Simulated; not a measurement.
# Ag2Y2, PBE: a self-consistent calculation at fixed positions

Program: an electronic-structure code (development build), plane waves with its own PAW datasets. The cell is strained, with displaced atoms. It was generated, and needn't be a real material.

## Input

Lengths are in Å, energies in eV and positions fractional. Keys for the starting density, mixing and convergence are left out.

```yaml
crystal:
  lattice:
    - [3.525834, -0.005137, -3.746163]
    - [0.033882, 3.62965, 0.03902]
    - [3.465906, 0.072902, 3.686235]
  atoms:
    - { symbol: Ag, position: [0.948591, 0.954035, 0.002367] }
    - { symbol: Ag, position: [0.489317, 0.032696, 0.542385] }
    - { symbol: "Y", position: [0.032116, 0.561135, 0.490319] }
    - { symbol: "Y", position: [0.490932, 0.534259, 0.065776] }
kpoints:
  mp_grid: { grid: [4, 5, 4], shift: [0.0, 0.5, 0.0] }
magnetization:
  spin_polarized: false
scf:
  occupations: { method: methfessel_paxton, width: 0.0145 }
  lower_state_search: "off"
hamiltonian:
  pseudopotentials: { kind: paw }
  xc: pbe
basis:
  ecutwfc: 420
```

## Result

- Free energy: -22879.3049 eV per cell, -5719.8262 eV per atom (its zero depends on the PAW datasets)
- Energy extrapolated to zero smearing: -22879.3049 eV per cell
- Valence electrons: 60
- k-points at the start of the run: 42
- Spin: not polarised

Electrons near each atom are the smooth valence density's integral over a sphere (radii in Å: Ag 1.40, Y 1.40). The spheres may overlap, only waves up to 11 Å⁻¹ are summed, and the values aren't ionic charges.

| Atom | Electrons |
|---|---|
| Ag 1 | 18.16 |
| Ag 2 | 18.15 |
| Y 3 | 8.88 |
| Y 4 | 8.88 |

Long-wave Fourier components of the smooth valence density, as the integral over the cell of the density times exp(-iG·r), in electrons:

| h k l | d, Å | Re | Im |
|---|---|---|---|
| 1 0 0 | 5.135 | -0.97 | 1.99 |
| 0 0 1 | 5.049 | -0.10 | 0.29 |
| 1 0 -1 | 3.715 | 15.2 | 8.29 |
| 0 1 0 | 3.628 | 15.6 | 4.92 |
| 1 0 1 | 3.495 | 15.2 | 4.49 |
| 0 1 1 | 2.987 | 1.60 | 10.5 |
| 1 -1 0 | 2.964 | 0.36 | -2.55 |
| 1 1 0 | 2.962 | -1.39 | 10.9 |
| 0 1 -1 | 2.907 | -0.94 | -0.13 |
| 1 -1 -1 | 2.624 | 28.7 | 9.66 |
| 1 1 -1 | 2.568 | 27.4 | 6.41 |
| 2 0 0 | 2.567 | 27.9 | 6.95 |
| 1 1 1 | 2.542 | 26.3 | -2.55 |
| 0 0 2 | 2.524 | 27.2 | -8.42 |

This state isn't known to be the ground state.
